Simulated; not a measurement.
# NPr3In, a composed functional: a self-consistent calculation at fixed positions

Program: an electronic-structure code (development build), plane waves with its own PAW datasets. The cell is a known structure type with other elements put in, at an estimated volume. It was generated, and needn't be a real material.

## Input

Lengths are in Å, energies in eV and positions fractional. Keys for the starting density, mixing and convergence are left out.

```yaml
crystal:
  lattice:
    - [4.907965, 0.0, 0.0]
    - [0.0, 4.907965, 0.0]
    - [0.0, 0.0, 4.907965]
  atoms:
    - { symbol: "N", position: [0.5, 0.5, 0.5], spin: 0.0 }
    - { symbol: Pr, position: [0.5, 0.5, 0.0], spin: 2.0 }
    - { symbol: Pr, position: [0.0, 0.5, 0.5], spin: 2.0 }
    - { symbol: Pr, position: [0.5, 0.0, 0.5], spin: 2.0 }
    - { symbol: In, position: [0.0, 0.0, 0.0], spin: 0.0 }
kpoints:
  mp_grid: { grid: [2, 2, 2], shift: [0, 0, 0] }
magnetization:
  spin_polarized: true
scf:
  occupations: { method: fermi_dirac }
hamiltonian:
  pseudopotentials: { kind: paw }
  xc:
    exchange: hjs_pbesol
    correlation: pbesol
    exx: { coeff: 0.212, omega: 0.257 }
basis:
  ecutwfc: 420
```

## Result

The hybrid ran on the mesh above. Its free energy and density were then corrected to a 4×4×4 mesh, by adding the change that a PBEsol run showed between the two meshes.

- Free energy: -26524.8943 eV per cell, -5304.9789 eV per atom (its zero depends on the PAW datasets)
- Valence electrons: 57
- Spin: collinear
- Total spin moment of the cell: about 6.6 μB

Electrons near each atom are the smooth valence density's integral over a sphere (radii in Å: N 1.02, Pr 1.40, In 1.40). The spheres may overlap, only waves up to 11 Å⁻¹ are summed, and the values aren't ionic charges. The spin moments are the program's own, from other spheres that don't overlap.

| Atom | Electrons | Spin moment, μB |
|---|---|---|
| N 1 | 4.91 | -0.09 |
| Pr 2 | 10.50 | 1.92 |
| Pr 3 | 10.50 | 1.92 |
| Pr 4 | 10.50 | 1.92 |
| In 5 | 11.57 | 0.03 |

Long-wave Fourier components of the smooth valence density, as its integral over the cell times exp(-iG·r), in electrons:

| h k l | d, Å | Re | Im |
|---|---|---|---|
| 0 0 1 | 4.908 | -3.12 | 0.00 |
| 0 1 0 | 4.908 | -3.12 | 0.00 |
| 1 0 0 | 4.908 | -3.12 | 0.00 |
| 0 1 1 | 3.470 | 5.74 | 0.00 |
| 0 1 -1 | 3.470 | 5.74 | 0.00 |
| 1 0 1 | 3.470 | 5.74 | 0.00 |
| 1 0 -1 | 3.470 | 5.74 | 0.00 |
| 1 1 0 | 3.470 | 5.74 | 0.00 |
| 1 -1 0 | 3.470 | 5.74 | 0.00 |
| 1 1 1 | 2.834 | 19.2 | 0.00 |
| 1 1 -1 | 2.834 | 19.2 | 0.00 |
| 1 -1 1 | 2.834 | 19.2 | 0.00 |
| 1 -1 -1 | 2.834 | 19.2 | 0.00 |
| 0 0 2 | 2.454 | 20.9 | 0.00 |

This state isn't known to be the ground state. An open f shell has many self-consistent states, and a run often ends in a higher one.
